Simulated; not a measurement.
# Ca, a composed functional: a self-consistent calculation at fixed positions

Program: an electronic-structure code (development build), plane waves with its own PAW datasets. The cell is a known structure type with other elements put in, then strained and with its atoms displaced. It was generated, and needn't be a real material.

## Input

Lengths are in Å, energies in eV and positions fractional. Keys for the starting density, mixing and convergence are left out.

```yaml
crystal:
  lattice:
    - [-1.900864, 1.89614, 1.892763]
    - [1.878234, -1.899692, 1.873684]
    - [1.927238, 1.926066, -1.896314]
  atoms:
    - { symbol: Ca, position: [0.008364, 0.998176, 0.043692] }
kpoints:
  mp_grid: { grid: [7, 7, 7], shift: [0.5, 0.5, 0.0] }
magnetization:
  spin_polarized: false
scf:
  occupations: { method: fermi_dirac, width: 0.0622 }
  lower_state_search: "off"
hamiltonian:
  pseudopotentials: { kind: paw }
  xc: { exchange: r2scan, correlation: pbesol }
basis:
  ecutwfc: 500
```

## Result

- Free energy: -1824.4189 eV per cell, -1824.4189 eV per atom (its zero depends on the PAW datasets)
- Energy extrapolated to zero smearing: -1824.4146 eV per cell
- Valence electrons: 10
- k-points at the start of the run: 172
- Spin: not polarised

Electrons near each atom are the smooth valence density's integral over a sphere (radii in Å: Ca 1.40). The spheres may overlap, only waves up to 11 Å⁻¹ are summed, and the values aren't ionic charges.

| Atom | Electrons |
|---|---|
| Ca 1 | 8.57 |

Long-wave Fourier components of the smooth valence density, as its integral over the cell times exp(-iG·r), in electrons:

| h k l | d, Å | Re | Im |
|---|---|---|---|
| 0 0 1 | 2.715 | 4.89 | -1.38 |
| 1 0 -1 | 2.693 | 4.93 | 1.11 |
| 0 1 -1 | 2.685 | 4.84 | 1.42 |
| 1 0 0 | 2.680 | 5.03 | -0.27 |
| 1 -1 0 | 2.678 | 5.02 | -0.32 |
| 0 1 0 | 2.661 | 5.01 | 0.06 |
| 1 -1 1 | 1.911 | 3.24 | -1.14 |
| 1 -1 -1 | 1.903 | 3.34 | 0.71 |
| 1 1 -1 | 1.883 | 3.26 | 0.78 |
| 0 1 -2 | 1.567 | 1.90 | 1.19 |
| 1 0 -2 | 1.566 | 1.97 | 1.06 |
| 1 0 1 | 1.558 | 2.09 | -0.71 |
| 1 1 -2 | 1.554 | 1.92 | 1.07 |
| 0 1 1 | 1.552 | 2.11 | -0.57 |

This state isn't known to be the ground state.
